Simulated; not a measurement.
# WBr6Bi2, PBE with spin-orbit coupling: a self-consistent calculation at fixed positions

Program: an electronic-structure code (development build), plane waves with its own PAW datasets. The cell is a known structure type with other elements put in, at an estimated volume. It was generated, and needn't be a real material.

## Input

Lengths are in Å, energies in eV and positions fractional. Keys for the starting density, mixing and convergence are left out.

```yaml
crystal:
  lattice:
    - [0.0, 5.219973, 5.219973]
    - [5.219973, 0.0, 5.219973]
    - [5.219973, 5.219973, 0.0]
  atoms:
    - { symbol: W, position: [0.0, 0.0, 0.0] }
    - { symbol: Br, position: [0.76322, 0.23678, 0.23678] }
    - { symbol: Br, position: [0.23678, 0.76322, 0.23678] }
    - { symbol: Br, position: [0.23678, 0.76322, 0.76322] }
    - { symbol: Br, position: [0.76322, 0.23678, 0.76322] }
    - { symbol: Br, position: [0.23678, 0.23678, 0.76322] }
    - { symbol: Br, position: [0.76322, 0.76322, 0.23678] }
    - { symbol: Bi, position: [0.25, 0.25, 0.25] }
    - { symbol: Bi, position: [0.75, 0.75, 0.75] }
kpoints:
  mp_grid: { grid: [3, 3, 3], shift: [0.0, 0.0, 0.0] }
magnetization:
  noncollinear: true
  spin_orbit: true
scf:
  occupations: { method: cold, width: 0.2403 }
hamiltonian:
  pseudopotentials: { kind: paw_fr }
  xc: pbe
basis:
  ecutwfc: 420
```

## Result

- Free energy: -51990.2897 eV per cell, -5776.6989 eV per atom (its zero depends on the PAW datasets)
- Energy extrapolated to zero smearing: -51990.2785 eV per cell
- Valence electrons: 86
- k-points at the start of the run: 4
- Spin: spinor wavefunctions, with every site's spin moment under 0.01 μB

Electrons near each atom are the smooth valence density's integral over a sphere (radii in Å: W 1.40, Br 1.40, Bi 1.40). The spheres may overlap, only waves up to 11 Å⁻¹ are summed, and the values aren't ionic charges.

| Atom | Electrons |
|---|---|
| W 1 | 12.49 |
| Br 2 | 6.11 |
| Br 3 | 6.11 |
| Br 4 | 6.11 |
| Br 5 | 6.11 |
| Br 6 | 6.11 |
| Br 7 | 6.11 |
| Bi 8 | 12.67 |
| Bi 9 | 12.67 |

Long-wave Fourier components of the smooth valence density, as its integral over the cell times exp(-iG·r), in electrons:

| h k l | d, Å | Re | Im |
|---|---|---|---|
| 0 1 0 | 6.027 | 14.4 | 0.00 |
| 1 0 0 | 6.027 | 14.4 | 0.00 |
| 1 1 1 | 6.027 | 14.4 | 0.00 |
| 0 0 1 | 6.027 | 14.4 | 0.00 |
| 0 1 1 | 5.220 | -1.89 | 0.00 |
| 1 0 1 | 5.220 | -1.89 | 0.00 |
| 1 1 0 | 5.220 | -1.89 | 0.00 |
| 1 2 1 | 3.691 | 20.2 | 0.00 |
| 1 -1 0 | 3.691 | 20.2 | 0.00 |
| 2 1 1 | 3.691 | 20.2 | 0.00 |
| 0 1 -1 | 3.691 | 20.2 | 0.00 |
| 1 0 -1 | 3.691 | 20.2 | 0.00 |
| 1 1 2 | 3.691 | 20.2 | 0.00 |
| 0 2 1 | 3.148 | 7.15 | 0.00 |

A later search on this cell and these settings reached a state 2.7 meV per atom lower, so the state above isn't the ground state.
